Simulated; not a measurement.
# SnMg2, a composed functional: a self-consistent calculation at fixed positions

Program: an electronic-structure code (development build), plane waves with its own PAW datasets. The cell is strained, with displaced atoms. It was generated, and needn't be a real material.

## Input

Lengths are in Å, energies in eV and positions fractional. Keys for the starting density, mixing and convergence are left out.

```yaml
crystal:
  lattice:
    - [0.019004, 3.407054, 3.432299]
    - [3.425756, 0.003851, 3.447452]
    - [3.410191, 3.406641, 0.019417]
  atoms:
    - { symbol: Sn, position: [0.954491, 0.989785, 0.053055] }
    - { symbol: Mg, position: [0.235124, 0.261733, 0.224051] }
    - { symbol: Mg, position: [0.723137, 0.728549, 0.720594] }
kpoints:
  mp_grid: { grid: [3, 3, 3], shift: [0, 0, 0] }
magnetization:
  spin_polarized: false
scf:
  occupations: { method: fermi_dirac }
hamiltonian:
  pseudopotentials: { kind: paw }
  xc:
    exchange: hjs_pbesol
    correlation: pbesol
    exx: { coeff: 0.153, omega: 0.255 }
basis:
  ecutwfc: 420
```

## Result

The hybrid ran on the mesh above. Its free energy and density were then corrected to a 5×5×5 mesh, by adding the change that a PBEsol run showed between the two meshes.

- Free energy: -9793.7793 eV per cell, -3264.5931 eV per atom (its zero depends on the PAW datasets)
- Valence electrons: 34
- k-points at the start of the run: 14
- Spin: not polarised

Electrons near each atom are the smooth valence density's integral over a sphere (radii in Å: Sn 1.40, Mg 1.40). The spheres may overlap, only waves up to 11 Å⁻¹ are summed, and the values aren't ionic charges.

| Atom | Electrons |
|---|---|
| Sn 1 | 12.46 |
| Mg 2 | 8.85 |
| Mg 3 | 8.87 |

Long-wave Fourier components of the smooth valence density, as its integral over the cell times exp(-iG·r), in electrons:

| h k l | d, Å | Re | Im |
|---|---|---|---|
| 1 1 1 | 3.959 | 12.4 | 0.95 |
| 0 1 0 | 3.953 | 8.43 | 0.60 |
| 1 0 0 | 3.930 | 9.04 | 2.76 |
| 0 0 1 | 3.929 | 9.31 | -3.36 |
| 1 1 0 | 3.430 | -5.95 | 0.79 |
| 0 1 1 | 3.408 | -5.67 | -5.46 |
| 1 0 1 | 3.405 | -5.05 | -4.92 |
| 1 2 1 | 2.430 | 18.1 | 4.98 |
| 2 1 1 | 2.418 | 17.4 | 7.60 |
| 0 1 -1 | 2.415 | 18.5 | 0.67 |
| 1 1 2 | 2.410 | 17.1 | 4.15 |
| 1 -1 0 | 2.408 | 18.9 | 2.69 |
| 1 0 -1 | 2.406 | 18.0 | 3.18 |
| 2 2 1 | 2.072 | 1.94 | 0.34 |

This state isn't known to be the ground state.
